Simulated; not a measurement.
# V2Cd2Cu2F8, a composed functional: a self-consistent calculation at fixed positions

Program: an electronic-structure code (development build), plane waves with its own PAW datasets. The cell is a known structure type with other elements put in, at an estimated volume. It was generated, and needn't be a real material.

## Input

Lengths are in Å, energies in eV and positions fractional. Keys for the starting density, mixing and convergence are left out.

```yaml
crystal:
  lattice:
    - [3.10727709, 4.75697393, 0.0]
    - [3.10727709, -4.75697393, 0.0]
    - [0.0, 0.0, -6.96360095]
  atoms:
    - { symbol: V, position: [0.3608, 0.6392, 0.25] }
    - { symbol: V, position: [0.6392, 0.3608, 0.75] }
    - { symbol: Cd, position: [0.0, 0.0, 0.5] }
    - { symbol: Cd, position: [0.0, 0.0, 0.0] }
    - { symbol: Cu, position: [0.6874, 0.3126, 0.25] }
    - { symbol: Cu, position: [0.3126, 0.6874, 0.75] }
    - { symbol: F, position: [0.7133, 0.7639, 0.25] }
    - { symbol: F, position: [0.2867, 0.2361, 0.75] }
    - { symbol: F, position: [0.7639, 0.7133, 0.75] }
    - { symbol: F, position: [0.2361, 0.2867, 0.25] }
    - { symbol: F, position: [0.2533, 0.7467, 0.4577] }
    - { symbol: F, position: [0.7467, 0.2533, 0.9577] }
    - { symbol: F, position: [0.7467, 0.2533, 0.5423] }
    - { symbol: F, position: [0.2533, 0.7467, 0.0423] }
kpoints:
  mp_grid: { grid: [4, 4, 3], shift: [0.5, 0.5, 0.0] }
magnetization:
  spin_polarized: false
scf:
  occupations: { method: fermi_dirac }
  lower_state_search: "off"
hamiltonian:
  pseudopotentials: { kind: paw }
  xc: { exchange: r2scan, correlation: pbesol }
basis:
  ecutwfc: 500
```

## Result

- Free energy: -42153.9177 eV per cell, -3010.9941 eV per atom (its zero depends on the PAW datasets)
- Energy extrapolated to zero smearing: -42153.6476 eV per cell
- Valence electrons: 160
- k-points at the start of the run: 12
- Spin: not polarised

Electrons near each atom are the smooth valence density's integral over a sphere (radii in Å: V 1.40, Cd 1.40, Cu 1.40, F 0.96). The spheres may overlap, only waves up to 11 Å⁻¹ are summed, and the values aren't ionic charges.

| Atom | Electrons |
|---|---|
| V 1 | 13.67 |
| V 2 | 13.67 |
| Cd 3 | 18.54 |
| Cd 4 | 18.54 |
| Cu 5 | 18.18 |
| Cu 6 | 18.18 |
| F 7 | 6.79 |
| F 8 | 6.79 |
| F 9 | 6.79 |
| F 10 | 6.79 |
| F 11 | 6.81 |
| F 12 | 6.81 |
| F 13 | 6.81 |
| F 14 | 6.81 |

Long-wave Fourier components of the smooth valence density, as its integral over the cell times exp(-iG·r), in electrons:

| h k l | d, Å | Re | Im |
|---|---|---|---|
| 0 1 0 | 5.203 | 5.04 | 0.00 |
| 1 0 0 | 5.203 | 5.04 | 0.00 |
| 1 -1 0 | 4.757 | 4.58 | 0.00 |
| 0 1 1 | 4.168 | -8.25 | 0.00 |
| 0 1 -1 | 4.168 | 8.25 | 0.00 |
| 1 0 1 | 4.168 | 8.25 | 0.00 |
| 1 0 -1 | 4.168 | -8.25 | 0.00 |
| 1 -1 1 | 3.928 | 4.15 | 0.00 |
| 1 -1 -1 | 3.928 | -4.15 | 0.00 |
| 0 0 2 | 3.482 | -23.2 | 0.00 |
| 1 1 0 | 3.107 | 74.3 | 0.00 |
| 0 1 2 | 2.894 | 49.0 | 0.00 |
| 0 1 -2 | 2.894 | 49.0 | 0.00 |
| 1 0 2 | 2.894 | 49.0 | 0.00 |

This state isn't known to be the ground state.
